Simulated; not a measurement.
# Cu2Bi4S8K2, a composed functional: a self-consistent calculation at fixed positions

Program: an electronic-structure code (development build), plane waves with its own PAW datasets. The cell is a crystal's, with a point defect. It was generated, and needn't be a real material.

## Input

Lengths are in Å, energies in eV and positions fractional. Keys for the starting density, mixing and convergence are left out.

```yaml
crystal:
  lattice:
    - [4.013402, -0.003005, -0.025689]
    - [2.011839, -6.848512, 0.004799]
    - [0.090953, 0.03654, -14.256714]
  atoms:
    - { symbol: Cu, position: [0.120057, 0.695714, 0.526406] }
    - { symbol: Cu, position: [0.910987, 0.317822, 0.010908] }
    - { symbol: Bi, position: [0.463877, 0.244766, 0.827047] }
    - { symbol: S, position: [0.584147, 0.778646, 0.317307] }
    - { symbol: S, position: [0.227218, 0.511538, 0.378813] }
    - { symbol: S, position: [0.743376, 0.509118, 0.864074] }
    - { symbol: S, position: [0.3503, 0.450516, 0.652747] }
    - { symbol: S, position: [0.731725, 0.508133, 0.137148] }
    - { symbol: Bi, position: [0.624648, 0.657943, 0.68544] }
    - { symbol: Bi, position: [0.35647, 0.318013, 0.177245] }
    - { symbol: S, position: [0.926161, 0.961602, 0.773425] }
    - { symbol: Bi, position: [0.964064, 0.031416, 0.264122] }
    - { symbol: K, position: [0.086956, 0.802718, 0.002845] }
    - { symbol: K, position: [0.938698, 0.209193, 0.478577] }
    - { symbol: S, position: [0.477391, 0.147186, 0.002991] }
    - { symbol: S, position: [0.590922, 0.837428, 0.489066] }
kpoints:
  mp_grid: { grid: [5, 3, 2], shift: [0.0, 0.0, 0.5] }
magnetization:
  spin_polarized: false
scf:
  occupations: { method: gaussian, width: 0.2101 }
  lower_state_search: "off"
hamiltonian:
  pseudopotentials: { kind: paw }
  xc:
    exchange: { pbe: { weight: 1.0, kappa: 0.487, mu: 0.1662 } }
    correlation: { pbe: { weight: 1.0, beta: 0.0533 } }
basis:
  ecutwfc: 420
```

## Result

- Free energy: -72583.6631 eV per cell, -4536.4789 eV per atom (its zero depends on the PAW datasets)
- Energy extrapolated to zero smearing: -72583.6257 eV per cell
- Valence electrons: 164
- k-points at the start of the run: 15
- Spin: not polarised

Electrons near each atom are the smooth valence density's integral over a sphere (radii in Å: Cu 1.40, Bi 1.40, S 1.32, K 1.40). The spheres may overlap, only waves up to 11 Å⁻¹ are summed, and the values aren't ionic charges.

| Atom | Electrons |
|---|---|
| Cu 1 | 18.67 |
| Cu 2 | 18.79 |
| Bi 3 | 12.84 |
| S 4 | 5.00 |
| S 5 | 5.12 |
| S 6 | 5.35 |
| S 7 | 5.65 |
| S 8 | 5.50 |
| Bi 9 | 12.98 |
| Bi 10 | 12.92 |
| S 11 | 5.27 |
| Bi 12 | 12.86 |
| K 13 | 7.83 |
| K 14 | 7.85 |
| S 15 | 5.45 |
| S 16 | 5.30 |

Long-wave Fourier components of the smooth valence density, as its integral over the cell times exp(-iG·r), in electrons:

| h k l | d, Å | Re | Im |
|---|---|---|---|
| 0 0 1 | 14.256 | 4.95 | -0.14 |
| 0 0 2 | 7.128 | 11.8 | -6.78 |
| 0 1 0 | 6.847 | -16.7 | -10.1 |
| 0 1 -1 | 6.184 | 10.3 | -31.0 |
| 0 1 1 | 6.160 | -11.8 | -52.6 |
| 0 1 -2 | 4.951 | -17.6 | -10.1 |
| 0 1 2 | 4.925 | -1.97 | 20.1 |
| 0 0 3 | 4.752 | -4.35 | 3.46 |
| 0 1 -3 | 3.913 | 6.07 | -1.61 |
| 0 1 3 | 3.894 | -6.57 | 11.7 |
| 1 1 0 | 3.853 | 13.4 | 7.19 |
| 1 0 0 | 3.850 | 14.5 | 1.56 |
| 1 1 1 | 3.729 | -5.50 | -16.9 |
| 1 0 1 | 3.729 | -8.10 | -1.55 |

This state isn't known to be the ground state.
